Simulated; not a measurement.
# O8W2Mn2, PBE +U: a self-consistent calculation at fixed positions

Program: an electronic-structure code (development build), plane waves with its own PAW datasets. The cell is a slab in vacuum. It was generated, and needn't be a real material.

## Input

Lengths are in Å, energies in eV and positions fractional. Keys for the starting density, mixing and convergence are left out.

```yaml
crystal:
  lattice:
    - [4.968801, 0.0, 0.0]
    - [0.332451, 5.465355, 0.0]
    - [0.0, 0.0, 21.29116029]
  atoms:
    - { symbol: O, position: [0.253494, 0.37257, 0.432841] }
    - { symbol: O, position: [0.755672, 0.369687, 0.60077328] }
    - { symbol: O, position: [0.747951, 0.629686, 0.48394951] }
    - { symbol: O, position: [0.254152, 0.632672, 0.54941932] }
    - { symbol: O, position: [0.222643, 0.105163, 0.56047054] }
    - { symbol: O, position: [0.793827, 0.109328, 0.47368555] }
    - { symbol: O, position: [0.793773, 0.898155, 0.58683524] }
    - { symbol: O, position: [0.21884, 0.893914, 0.44273904] }
    - { symbol: W, position: [0.001666, 0.184952, 0.39922672] }
    - { symbol: W, position: [0.003493, 0.817515, 0.51604405] }
    - { symbol: Mn, position: [0.502415, 0.685247, 0.39934203] }
    - { symbol: Mn, position: [0.509116, 0.311032, 0.51572902] }
kpoints:
  mp_grid: { grid: [4, 4, 1], shift: [0.5, 0.0, 0.0] }
magnetization:
  spin_polarized: true
scf:
  occupations: { method: fermi_dirac, width: 0.0128 }
hamiltonian:
  pseudopotentials: { kind: paw }
  xc: pbe
  hubbard:
    projectors: all-electron-ortho-atomic
    sites: [{ species: W, l: d, u_eff: 2.97 }]
efield:
  axis: 3
  dipole_correction: true
basis:
  ecutwfc: 420
```

## Result

- Free energy: -33088.3346 eV per cell, -2757.3612 eV per atom (its zero depends on the PAW datasets)
- Energy extrapolated to zero smearing: -33088.3336 eV per cell
- Valence electrons: 106
- k-points at the start of the run: 8
- Spin: collinear
- Total spin moment of the cell: about -1.0 μB

Electrons near each atom are the smooth valence density's integral over a sphere (radii in Å: O 0.95, W 1.40, Mn 1.40). The spheres may overlap, only waves up to 11 Å⁻¹ are summed, and the values aren't ionic charges. The spin moments are the program's own, from other spheres that don't overlap.

| Atom | Electrons | Spin moment, μB |
|---|---|---|
| O 1 | 5.73 | -0.09 |
| O 2 | 5.12 | -1.39 |
| O 3 | 5.76 | -0.05 |
| O 4 | 5.78 | -0.04 |
| O 5 | 5.40 | -0.60 |
| O 6 | 5.79 | -0.03 |
| O 7 | 5.51 | -0.36 |
| O 8 | 5.79 | -0.04 |
| W 9 | 12.65 | 0.82 |
| W 10 | 13.85 | 0.04 |
| Mn 11 | 13.92 | -3.81 |
| Mn 12 | 14.14 | 3.34 |

Long-wave Fourier components of the smooth valence density, as its integral over the cell times exp(-iG·r), in electrons:

| h k l | d, Å | Re | Im |
|---|---|---|---|
| 0 0 1 | 21.291 | -95.4 | -9.38 |
| 0 0 2 | 10.646 | 68.2 | 13.7 |
| 0 0 3 | 7.097 | -34.7 | -10.9 |
| 0 1 0 | 5.465 | 1.29 | -0.21 |
| 0 0 4 | 5.323 | 6.27 | 2.82 |
| 0 1 1 | 5.294 | -0.05 | 0.79 |
| 0 1 -1 | 5.294 | -2.59 | -0.71 |
| 1 0 0 | 4.960 | 0.58 | 0.25 |
| 0 1 2 | 4.862 | -0.64 | -1.13 |
| 0 1 -2 | 4.862 | 3.32 | 1.59 |
| 1 0 1 | 4.830 | -5.26 | 1.87 |
| 1 0 -1 | 4.830 | 4.32 | -1.41 |
| 1 0 2 | 4.496 | 7.62 | -3.83 |
| 1 0 -2 | 4.496 | -7.13 | 1.51 |

This state isn't known to be the ground state.
